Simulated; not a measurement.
# O3Se2Pt2La2, a composed functional: a self-consistent calculation at fixed positions

Program: an electronic-structure code (development build), plane waves with its own PAW datasets. The cell is a known structure type with other elements put in, at an estimated volume. It was generated, and needn't be a real material.

## Input

Lengths are in Å, energies in eV and positions fractional. Keys for the starting density, mixing and convergence are left out.

```yaml
crystal:
  lattice:
    - [0.0, 4.171483, 0.0]
    - [4.171544, 0.0, 0.0]
    - [2.085772, 2.085741, -9.439968]
  atoms:
    - { symbol: O, position: [0.25, 0.75, 0.5] }
    - { symbol: O, position: [0.75, 0.25, 0.5] }
    - { symbol: O, position: [0.5, 0.5, 0.0] }
    - { symbol: Se, position: [0.09533, 0.09533, 0.80934] }
    - { symbol: Se, position: [0.90467, 0.90467, 0.19066] }
    - { symbol: Pt, position: [0.0, 0.5, 0.0] }
    - { symbol: Pt, position: [0.5, 0.0, 0.0] }
    - { symbol: La, position: [0.6837, 0.6837, 0.6326] }
    - { symbol: La, position: [0.3163, 0.3163, 0.3674] }
kpoints:
  mp_grid: { grid: [5, 5, 2], shift: [0.5, 0.5, 0.0] }
magnetization:
  spin_polarized: false
scf:
  occupations: { method: fermi_dirac }
  lower_state_search: "off"
hamiltonian:
  pseudopotentials: { kind: paw }
  xc: { exchange: { b88: 0.68, slater: 0.32 }, correlation: lyp }
basis:
  ecutwfc: 420
```

## Result

- Free energy: -49773.9089 eV per cell, -5530.4343 eV per atom (its zero depends on the PAW datasets)
- Energy extrapolated to zero smearing: -49773.8355 eV per cell
- Valence electrons: 108
- k-points at the start of the run: 26
- Spin: not polarised

Electrons near each atom are the smooth valence density's integral over a sphere (radii in Å: O 0.95, Se 1.40, Pt 1.40, La 1.40). The spheres may overlap, only waves up to 11 Å⁻¹ are summed, and the values aren't ionic charges.

| Atom | Electrons |
|---|---|
| O 1 | 5.66 |
| O 2 | 5.66 |
| O 3 | 5.70 |
| Se 4 | 15.06 |
| Se 5 | 15.06 |
| Pt 6 | 17.03 |
| Pt 7 | 17.03 |
| La 8 | 8.18 |
| La 9 | 8.18 |

Long-wave Fourier components of the smooth valence density, as its integral over the cell times exp(-iG·r), in electrons:

| h k l | d, Å | Re | Im |
|---|---|---|---|
| 0 0 1 | 9.440 | 26.2 | 0.00 |
| 0 0 2 | 4.720 | 24.0 | 0.00 |
| 0 1 0 | 4.073 | 11.2 | 0.00 |
| 0 1 1 | 4.073 | 11.2 | 0.00 |
| 1 0 0 | 4.073 | 11.2 | 0.00 |
| 1 0 1 | 4.073 | 11.2 | 0.00 |
| 0 1 2 | 3.477 | -0.61 | 0.00 |
| 0 1 -1 | 3.477 | -0.61 | 0.00 |
| 1 0 2 | 3.477 | -0.61 | 0.00 |
| 1 0 -1 | 3.477 | -0.61 | 0.00 |
| 0 0 3 | 3.147 | 4.32 | 0.00 |
| 1 1 1 | 2.950 | 3.20 | 0.00 |
| 1 -1 0 | 2.950 | 3.20 | 0.00 |
| 1 1 0 | 2.816 | -4.78 | 0.00 |

This state isn't known to be the ground state.
